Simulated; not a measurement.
# Tb3InN, r2SCAN +U: a self-consistent calculation at fixed positions

Program: an electronic-structure code (development build), plane waves with its own PAW datasets. The cell is strained, with displaced atoms. It was generated, and needn't be a real material.

## Input

Lengths are in Å, energies in eV and positions fractional. Keys for the starting density, mixing and convergence are left out.

```yaml
crystal:
  lattice:
    - [4.902659, -0.099155, -0.050258]
    - [-0.099155, 4.737701, 0.069407]
    - [-0.050258, 0.069407, 4.996068]
  atoms:
    - { symbol: Tb, position: [0.499356, 0.481338, 0.973191] }
    - { symbol: Tb, position: [0.035501, 0.484829, 0.530999] }
    - { symbol: Tb, position: [0.488811, 0.990037, 0.460021] }
    - { symbol: In, position: [0.962565, 0.977808, 0.042827] }
    - { symbol: "N", position: [0.520036, 0.50015, 0.486005] }
kpoints:
  mp_grid: { grid: [4, 4, 4], shift: [0.5, 0.5, 0.5] }
magnetization:
  spin_polarized: false
scf:
  occupations: { method: fermi_dirac }
hamiltonian:
  pseudopotentials: { kind: paw }
  xc: r2scan
  hubbard:
    projectors: all-electron-ortho-atomic
    sites: [{ species: Tb, l: f, u_eff: 6.59 }]
basis:
  ecutwfc: 500
```

## Result

- Free energy: -35852.9379 eV per cell, -7170.5876 eV per atom (its zero depends on the PAW datasets)
- Energy extrapolated to zero smearing: -35852.8920 eV per cell
- Valence electrons: 75
- k-points at the start of the run: 32
- Spin: not polarised

Electrons near each atom are the smooth valence density's integral over a sphere (radii in Å: Tb 1.40, In 1.40, N 1.02). The spheres may overlap, only waves up to 11 Å⁻¹ are summed, and the values aren't ionic charges.

| Atom | Electrons |
|---|---|
| Tb 1 | 16.73 |
| Tb 2 | 16.75 |
| Tb 3 | 16.81 |
| In 4 | 11.55 |
| N 5 | 4.87 |

Eigenvalues of the Hubbard occupation matrices (for one spin):

- Tb 1 4f: 0.01 0.01 0.01 1.00 1.00 1.00 1.00
- Tb 2 4f: 0.01 0.01 0.01 1.00 1.00 1.00 1.00
- Tb 3 4f: 0.00 0.01 0.02 1.00 1.00 1.00 1.00

Long-wave Fourier components of the smooth valence density, as its integral over the cell times exp(-iG·r), in electrons:

| h k l | d, Å | Re | Im |
|---|---|---|---|
| 0 0 1 | 4.994 | -9.03 | -1.48 |
| 1 0 0 | 4.899 | -9.77 | -1.51 |
| 0 1 0 | 4.733 | -9.02 | -0.80 |
| 1 0 -1 | 3.531 | -1.43 | 3.54 |
| 0 1 1 | 3.484 | 0.73 | -9.55 |
| 1 -1 0 | 3.475 | 0.23 | 2.79 |
| 1 0 1 | 3.464 | 0.41 | 6.53 |
| 0 1 -1 | 3.389 | -1.26 | 9.53 |
| 1 1 0 | 3.337 | -0.80 | 3.99 |
| 1 -1 -1 | 2.900 | 36.1 | -3.84 |
| 1 -1 1 | 2.808 | 34.4 | -3.04 |
| 1 1 1 | 2.783 | 34.2 | 4.58 |
| 1 1 -1 | 2.766 | 34.4 | 3.81 |
| 0 0 2 | 2.497 | 35.1 | 1.52 |

This state isn't known to be the ground state.
